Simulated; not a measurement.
# Fe2Br2O2, a composed functional: a self-consistent calculation at fixed positions

Program: an electronic-structure code (development build), plane waves with its own PAW datasets. The cell is a known structure type with other elements put in, then strained and with its atoms displaced. It was generated, and needn't be a real material.

## Input

Lengths are in Å, energies in eV and positions fractional. Keys for the starting density, mixing and convergence are left out.

```yaml
crystal:
  lattice:
    - [3.836097, -0.02381, -0.004269]
    - [-0.020786, 3.344237, -0.005649]
    - [-0.008934, -0.01354, 7.897607]
  atoms:
    - { symbol: Fe, position: [0.997859, 0.508567, 0.113541], spin: 4.0 }
    - { symbol: Fe, position: [0.503154, 0.999718, 0.885246], spin: 4.0 }
    - { symbol: Br, position: [0.99813, 0.99906, 0.327032], spin: 0.0 }
    - { symbol: Br, position: [0.493054, 0.498178, 0.666023], spin: 0.0 }
    - { symbol: O, position: [0.993518, 0.015577, 0.952167], spin: 0.0 }
    - { symbol: O, position: [0.507974, 0.488592, 0.048967], spin: 0.0 }
kpoints:
  mp_grid: { grid: [3, 3, 1], shift: [0, 0, 0] }
magnetization:
  spin_polarized: true
scf:
  occupations: { method: fermi_dirac }
  lower_state_search: full
hamiltonian:
  pseudopotentials: { kind: paw }
  xc:
    exchange: pbe
    correlation: pbe
    exx: { coeff: 0.206, omega: 0.287 }
total_charge: 1
basis:
  ecutwfc: 420
```

## Result

The hybrid ran on the mesh above. Its free energy and density were then corrected to a 5×5×3 mesh, by adding the change that a PBE run showed between the two meshes.

- Free energy: -15670.2467 eV per cell, -2611.7078 eV per atom (its zero depends on the PAW datasets)
- Valence electrons: 57
- k-points at the start of the run: 5
- Spin: collinear
- Total spin moment of the cell: about 0.2 μB

Electrons near each atom are the smooth valence density's integral over a sphere (radii in Å: Fe 1.40, Br 1.40, O 0.95). The spheres may overlap, only waves up to 11 Å⁻¹ are summed, and the values aren't ionic charges. The spin moments are the program's own, from other spheres that don't overlap.

| Atom | Electrons | Spin moment, μB |
|---|---|---|
| Fe 1 | 15.54 | -3.69 |
| Fe 2 | 15.47 | 3.83 |
| Br 3 | 6.03 | -0.01 |
| Br 4 | 6.02 | -0.01 |
| O 5 | 5.69 | 0.13 |
| O 6 | 5.68 | 0.06 |

Long-wave Fourier components of the smooth valence density, as its integral over the cell times exp(-iG·r), in electrons:

| h k l | d, Å | Re | Im |
|---|---|---|---|
| 0 0 1 | 7.898 | 27.5 | -0.07 |
| 0 0 2 | 3.949 | 7.29 | -0.24 |
| 1 0 0 | 3.836 | -0.02 | 0.76 |
| 1 0 -1 | 3.454 | 0.06 | 19.6 |
| 1 0 1 | 3.447 | 0.33 | -18.0 |
| 0 1 0 | 3.344 | 0.02 | -0.18 |
| 0 1 -1 | 3.083 | -0.37 | -12.5 |
| 0 1 1 | 3.076 | 0.56 | 12.0 |
| 1 0 -2 | 2.755 | 0.16 | 12.8 |
| 1 0 2 | 2.748 | -0.13 | -12.0 |
| 0 0 3 | 2.632 | -2.21 | 0.10 |
| 0 1 -2 | 2.556 | -0.80 | -28.3 |
| 0 1 2 | 2.548 | 0.30 | 27.3 |
| 1 -1 0 | 2.536 | -8.31 | -0.33 |

This state isn't known to be the ground state.
